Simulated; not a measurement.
# Tl3, PBE: a self-consistent calculation at fixed positions

Program: an electronic-structure code (development build), plane waves with its own PAW datasets. The cell is a crystal's, with a point defect. It was generated, and needn't be a real material.

## Input

Lengths are in Å, energies in eV and positions fractional. Keys for the starting density, mixing and convergence are left out.

```yaml
crystal:
  lattice:
    - [4.521588, 0.015637, 0.016348]
    - [0.015637, 4.681319, 0.01706]
    - [0.016348, 0.01706, 4.501626]
  atoms:
    - { symbol: Tl, position: [0.992961, 0.506904, 0.511952] }
    - { symbol: Tl, position: [0.495917, 0.99066, 0.502399] }
    - { symbol: Tl, position: [0.502206, 0.516601, 0.018248] }
kpoints:
  mp_grid: { grid: [4, 4, 4], shift: [0.5, 0.5, 0.0] }
magnetization:
  spin_polarized: false
scf:
  occupations: { method: gaussian, width: 0.2547 }
  lower_state_search: "off"
hamiltonian:
  pseudopotentials: { kind: paw }
  xc: pbe
basis:
  ecutwfc: 420
```

## Result

- Free energy: -34331.8762 eV per cell, -11443.9587 eV per atom (its zero depends on the PAW datasets)
- Energy extrapolated to zero smearing: -34331.8390 eV per cell
- Valence electrons: 39
- k-points at the start of the run: 32
- Spin: not polarised

Electrons near each atom are the smooth valence density's integral over a sphere (radii in Å: Tl 1.40). The spheres may overlap, only waves up to 11 Å⁻¹ are summed, and the values aren't ionic charges.

| Atom | Electrons |
|---|---|
| Tl 1 | 11.28 |
| Tl 2 | 11.28 |
| Tl 3 | 11.28 |

Long-wave Fourier components of the smooth valence density, as its integral over the cell times exp(-iG·r), in electrons:

| h k l | d, Å | Re | Im |
|---|---|---|---|
| 0 1 0 | 4.681 | -9.68 | 2.00 |
| 1 0 0 | 4.521 | -9.55 | 0.31 |
| 0 0 1 | 4.501 | -9.62 | -0.23 |
| 1 1 0 | 3.263 | -7.48 | -1.52 |
| 0 1 1 | 3.257 | -7.34 | 0.41 |
| 1 -1 0 | 3.241 | -7.40 | 0.27 |
| 0 1 -1 | 3.233 | -7.40 | -0.39 |
| 1 0 1 | 3.202 | -7.28 | 1.25 |
| 1 0 -1 | 3.179 | -7.20 | -1.31 |
| 1 1 1 | 2.655 | 17.7 | -1.41 |
| 1 -1 1 | 2.630 | 17.7 | -0.35 |
| 1 -1 -1 | 2.630 | 17.5 | 2.05 |
| 1 1 -1 | 2.629 | 17.6 | 1.01 |
| 0 2 0 | 2.341 | 14.8 | -0.90 |

This state isn't known to be the ground state.
